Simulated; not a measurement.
# Se4Cm2, r2SCAN with spin-orbit coupling: a self-consistent calculation at fixed positions

Program: an electronic-structure code (development build), plane waves with its own PAW datasets. The cell matches entry 9008340 of the Crystallography Open Database, at 1.003 times its volume per atom.

## Input

Lengths are in Å, energies in eV and positions fractional. Keys for the starting density, mixing and convergence are left out.

```yaml
crystal:
  lattice:
    - [4.099691, 0.0, 0.0]
    - [0.0, 4.099691, 0.0]
    - [0.0, 0.0, 8.376542]
  atoms:
    - { symbol: Se, position: [0.0, 0.0, 0.0] }
    - { symbol: Se, position: [0.5, 0.5, 0.0] }
    - { symbol: Se, position: [0.5, 0.0, 0.63] }
    - { symbol: Se, position: [0.0, 0.5, 0.37] }
    - { symbol: Cm, position: [0.5, 0.0, 0.27], spin: 7, spin_axis: [-0.51124, -0.85547, -0.08244] }
    - { symbol: Cm, position: [0.0, 0.5, 0.73], spin: 7, spin_axis: [-0.51124, -0.85547, -0.08244] }
kpoints:
  mp_grid: { grid: [5, 5, 2], shift: [0.5, 0.5, 0.0] }
magnetization:
  noncollinear: true
  spin_orbit: true
scf:
  occupations: { method: fermi_dirac }
hamiltonian:
  pseudopotentials: { kind: paw_fr }
  xc: r2scan
basis:
  ecutwfc: 500
```

## Result

- Free energy: -54258.5744 eV per cell, -9043.0957 eV per atom (its zero depends on the PAW datasets)
- Energy extrapolated to zero smearing: -54258.5558 eV per cell
- Valence electrons: 100
- k-points at the start of the run: 26
- Spin: spinor wavefunctions
- Total spin moment of the cell: about (-6.9, -11.6, -1.1) μB

Electrons near each atom are the smooth valence density's integral over a sphere (radii in Å: Se 1.40, Cm 1.40). The spheres may overlap, only waves up to 11 Å⁻¹ are summed, and the values aren't ionic charges. The spin moments are the program's own, under a smooth weight round each atom that overlaps its neighbours', so an atom can show some of a neighbour's spin and they needn't add up to the total.

| Atom | Electrons | Spin moment (x, y, z), μB |
|---|---|---|
| Se 1 | 15.02 | 0.01, 0.02, 0.00 |
| Se 2 | 15.02 | 0.01, 0.02, 0.00 |
| Se 3 | 15.17 | 0.01, 0.02, 0.00 |
| Se 4 | 15.17 | 0.01, 0.02, 0.00 |
| Cm 5 | 15.27 | -3.10, -5.18, -0.50 |
| Cm 6 | 15.27 | -3.10, -5.18, -0.50 |

Long-wave Fourier components of the smooth valence density, as its integral over the cell times exp(-iG·r), in electrons:

| h k l | d, Å | Re | Im |
|---|---|---|---|
| 0 0 1 | 8.377 | 5.38 | 0.00 |
| 0 0 2 | 4.188 | 0.03 | 0.00 |
| 0 1 1 | 3.682 | 0.00 | -4.66 |
| 0 1 -1 | 3.682 | 0.00 | 4.66 |
| 1 0 1 | 3.682 | 0.00 | 4.66 |
| 1 0 -1 | 3.682 | 0.00 | -4.66 |
| 0 1 2 | 2.930 | 0.00 | -16.9 |
| 0 1 -2 | 2.930 | 0.00 | 16.9 |
| 1 0 2 | 2.930 | 0.00 | 16.9 |
| 1 0 -2 | 2.930 | 0.00 | -16.9 |
| 1 1 0 | 2.899 | -18.5 | 0.00 |
| 1 -1 0 | 2.899 | -18.5 | 0.00 |
| 0 0 3 | 2.792 | 43.1 | 0.00 |
| 1 1 1 | 2.740 | 36.7 | 0.00 |

This state isn't known to be the ground state. An open f shell has many self-consistent states, and a run often ends in a higher one.
